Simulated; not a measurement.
# Li12P4O16, r2SCAN: a self-consistent calculation at fixed positions

Program: an electronic-structure code (development build), plane waves with its own PAW datasets. The cell is strained, with displaced atoms. It was generated, and needn't be a real material.

## Input

Lengths are in Å, energies in eV and positions fractional. Keys for the starting density, mixing and convergence are left out.

```yaml
crystal:
  lattice:
    - [6.254906, -0.012513, 0.024631]
    - [-0.010721, 5.431695, -0.003386]
    - [0.039115, -0.006275, 9.987248]
  atoms:
    - { symbol: Li, position: [0.252551, 0.301716, 0.499574] }
    - { symbol: Li, position: [0.270516, 0.339792, 0.992691] }
    - { symbol: Li, position: [0.271558, 0.682773, 0.242462] }
    - { symbol: Li, position: [0.243789, 0.677273, 0.738352] }
    - { symbol: Li, position: [0.745635, 0.31594, 0.484219] }
    - { symbol: Li, position: [0.761195, 0.332487, 0.985019] }
    - { symbol: Li, position: [0.747142, 0.668803, 0.244821] }
    - { symbol: Li, position: [0.785994, 0.668088, 0.744447] }
    - { symbol: Li, position: [0.514207, 0.847167, 0.502982] }
    - { symbol: Li, position: [0.512034, 0.860817, 0.001804] }
    - { symbol: Li, position: [0.989101, 0.171143, 0.256342] }
    - { symbol: Li, position: [0.998205, 0.164016, 0.745089] }
    - { symbol: P, position: [0.015394, 0.827669, 0.007145] }
    - { symbol: P, position: [0.992712, 0.856671, 0.506577] }
    - { symbol: P, position: [0.517381, 0.191578, 0.271719] }
    - { symbol: P, position: [0.491349, 0.15056, 0.744053] }
    - { symbol: O, position: [0.233583, 0.723038, 0.453648] }
    - { symbol: O, position: [0.214516, 0.69991, 0.949227] }
    - { symbol: O, position: [0.291481, 0.327841, 0.207279] }
    - { symbol: O, position: [0.272018, 0.33909, 0.685991] }
    - { symbol: O, position: [0.787929, 0.695552, 0.449997] }
    - { symbol: O, position: [0.766687, 0.696407, 0.954078] }
    - { symbol: O, position: [0.71688, 0.327726, 0.189981] }
    - { symbol: O, position: [0.674722, 0.318921, 0.70258] }
    - { symbol: O, position: [0.009939, 0.13052, 0.453162] }
    - { symbol: O, position: [0.01615, 0.103924, 0.94559] }
    - { symbol: O, position: [0.510656, 0.905096, 0.190931] }
    - { symbol: O, position: [0.496811, 0.889851, 0.699531] }
    - { symbol: O, position: [0.517456, 0.169364, 0.412583] }
    - { symbol: O, position: [0.512308, 0.179104, 0.916825] }
    - { symbol: O, position: [0.999861, 0.825972, 0.152986] }
    - { symbol: O, position: [0.022213, 0.824662, 0.666777] }
kpoints:
  mp_grid: { grid: [3, 4, 2], shift: [0.0, 0.5, 0.0] }
magnetization:
  spin_polarized: false
scf:
  occupations: { method: fermi_dirac }
  lower_state_search: "off"
hamiltonian:
  pseudopotentials: { kind: paw }
  xc: r2scan
basis:
  ecutwfc: 500
```

## Result

- Free energy: -14629.2501 eV per cell, -457.1641 eV per atom (its zero depends on the PAW datasets)
- Energy extrapolated to zero smearing: -14629.2501 eV per cell
- Valence electrons: 152
- k-points at the start of the run: 12
- Spin: not polarised

Electrons near each atom are the smooth valence density's integral over a sphere (radii in Å: Li 1.40, P 1.39, O 0.95). The spheres may overlap, only waves up to 11 Å⁻¹ are summed, and the values aren't ionic charges.

| Atom | Electrons |
|---|---|
| Li 1 | 3.67 |
| Li 2 | 3.29 |
| Li 3 | 3.30 |
| Li 4 | 3.89 |
| Li 5 | 3.62 |
| Li 6 | 3.43 |
| Li 7 | 3.38 |
| Li 8 | 3.28 |
| Li 9 | 3.58 |
| Li 10 | 3.73 |
| Li 11 | 3.15 |
| Li 12 | 3.16 |
| P 13 | 8.88 |
| P 14 | 7.76 |
| P 15 | 8.33 |
| P 16 | 8.33 |
| O 17 | 5.72 |
| O 18 | 5.92 |
| O 19 | 5.74 |
| O 20 | 5.72 |
| O 21 | 5.80 |
| O 22 | 5.73 |
| O 23 | 5.80 |
| O 24 | 5.93 |
| O 25 | 5.90 |
| O 26 | 5.85 |
| O 27 | 5.75 |
| O 28 | 5.97 |
| O 29 | 6.10 |
| O 30 | 5.78 |
| O 31 | 6.02 |
| O 32 | 5.88 |

Long-wave Fourier components of the smooth valence density, as its integral over the cell times exp(-iG·r), in electrons:

| h k l | d, Å | Re | Im |
|---|---|---|---|
| 0 0 1 | 9.987 | -0.37 | 0.57 |
| 1 0 0 | 6.255 | -2.34 | -0.45 |
| 0 1 0 | 5.432 | 13.9 | 0.32 |
| 1 0 1 | 5.320 | 2.93 | 2.29 |
| 1 0 -1 | 5.282 | -2.19 | 0.85 |
| 0 0 2 | 4.994 | 2.03 | -1.64 |
| 0 1 -1 | 4.774 | 0.20 | 1.52 |
| 0 1 1 | 4.769 | -1.80 | 2.31 |
| 1 -1 0 | 4.109 | -0.60 | -15.9 |
| 1 1 0 | 4.093 | 1.94 | 14.7 |
| 1 0 2 | 3.917 | 12.7 | -0.81 |
| 1 0 -2 | 3.888 | 16.3 | 1.36 |
| 1 -1 1 | 3.808 | 0.87 | -1.23 |
| 1 1 1 | 3.793 | -0.70 | 1.59 |

This state isn't known to be the ground state.
